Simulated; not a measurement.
# Cu4Zr8Sb12, a composed functional: a self-consistent calculation at fixed positions

Program: an electronic-structure code (development build), plane waves with its own PAW datasets. The cell is a crystal's, with a point defect. It was generated, and needn't be a real material.

## Input

Lengths are in Å, energies in eV and positions fractional. Keys for the starting density, mixing and convergence are left out.

```yaml
crystal:
  lattice:
    - [7.957855, 4.063266, 0.104394]
    - [0.127516, 7.8715, 0.140749]
    - [0.037543, 0.155328, 8.869124]
  atoms:
    - { symbol: Cu, position: [0.004879, 0.006059, 0.011244] }
    - { symbol: Cu, position: [0.990663, 0.518631, 0.987328] }
    - { symbol: Cu, position: [0.509853, 0.249984, 0.994921] }
    - { symbol: Cu, position: [0.487524, 0.726944, 0.011681] }
    - { symbol: Zr, position: [0.01086, 0.233433, 0.736659] }
    - { symbol: Zr, position: [0.97333, 0.776474, 0.730598] }
    - { symbol: Zr, position: [0.495119, 0.998695, 0.724267] }
    - { symbol: Zr, position: [0.489486, 0.504864, 0.714999] }
    - { symbol: Zr, position: [0.240183, 0.397151, 0.261598] }
    - { symbol: Zr, position: [0.278726, 0.861491, 0.261943] }
    - { symbol: Zr, position: [0.758886, 0.129675, 0.257184] }
    - { symbol: Sb, position: [0.744465, 0.6182, 0.241493] }
    - { symbol: Sb, position: [0.238897, 0.127846, 0.013888] }
    - { symbol: Sb, position: [0.26784, 0.625348, 0.025556] }
    - { symbol: Sb, position: [0.742069, 0.385928, 0.976216] }
    - { symbol: Sb, position: [0.746087, 0.878535, 0.002648] }
    - { symbol: Sb, position: [0.98846, 0.259267, 0.388802] }
    - { symbol: Zr, position: [0.982668, 0.780153, 0.367146] }
    - { symbol: Sb, position: [0.532317, 0.971861, 0.392466] }
    - { symbol: Sb, position: [0.478236, 0.530728, 0.345913] }
    - { symbol: Sb, position: [0.258032, 0.370854, 0.612905] }
    - { symbol: Sb, position: [0.256111, 0.879917, 0.623742] }
    - { symbol: Sb, position: [0.754311, 0.097516, 0.602901] }
    - { symbol: Sb, position: [0.745602, 0.620509, 0.612315] }
kpoints:
  mp_grid: { grid: [3, 3, 2], shift: [0.5, 0.0, 0.5] }
magnetization:
  spin_polarized: false
scf:
  occupations: { method: fermi_dirac }
  lower_state_search: "off"
hamiltonian:
  pseudopotentials: { kind: paw }
  xc:
    exchange: { pbe: { weight: 1.0, kappa: 0.868, mu: 0.1495 } }
    correlation: pbe
basis:
  ecutwfc: 420
```

## Result

- Free energy: -136574.2702 eV per cell, -5690.5946 eV per atom (its zero depends on the PAW datasets)
- Energy extrapolated to zero smearing: -136573.9960 eV per cell
- Valence electrons: 352
- k-points at the start of the run: 9
- Spin: not polarised

Electrons near each atom are the smooth valence density's integral over a sphere (radii in Å: Cu 1.40, Zr 1.40, Sb 1.40). The spheres may overlap, only waves up to 11 Å⁻¹ are summed, and the values aren't ionic charges.

| Atom | Electrons |
|---|---|
| Cu 1 | 18.43 |
| Cu 2 | 18.39 |
| Cu 3 | 18.41 |
| Cu 4 | 18.63 |
| Zr 5 | 9.96 |
| Zr 6 | 10.01 |
| Zr 7 | 10.00 |
| Zr 8 | 9.95 |
| Zr 9 | 10.01 |
| Zr 10 | 10.26 |
| Zr 11 | 10.08 |
| Sb 12 | 13.13 |
| Sb 13 | 13.15 |
| Sb 14 | 13.26 |
| Sb 15 | 13.20 |
| Sb 16 | 13.17 |
| Sb 17 | 13.12 |
| Zr 18 | 10.03 |
| Sb 19 | 13.17 |
| Sb 20 | 13.36 |
| Sb 21 | 13.18 |
| Sb 22 | 13.26 |
| Sb 23 | 13.29 |
| Sb 24 | 13.16 |

Long-wave Fourier components of the smooth valence density, as its integral over the cell times exp(-iG·r), in electrons:

| h k l | d, Å | Re | Im |
|---|---|---|---|
| 0 0 1 | 8.865 | 41.8 | -6.56 |
| 1 0 0 | 7.891 | -6.78 | 6.49 |
| 1 1 0 | 7.131 | 5.56 | -8.34 |
| 0 1 0 | 6.950 | -1.54 | 7.62 |
| 1 0 1 | 5.917 | 2.68 | 2.75 |
| 1 0 -1 | 5.872 | 1.00 | -5.79 |
| 1 1 1 | 5.655 | 3.60 | -5.32 |
| 0 1 1 | 5.545 | -0.37 | 7.96 |
| 1 1 -1 | 5.463 | 11.9 | 4.85 |
| 0 1 -1 | 5.398 | -14.8 | -4.10 |
| 2 1 0 | 4.439 | -9.19 | -10.5 |
| 0 0 2 | 4.432 | 48.7 | -15.0 |
| 1 -1 0 | 4.309 | 9.60 | 12.1 |
| 2 1 1 | 4.012 | -12.8 | -4.32 |

This state isn't known to be the ground state.
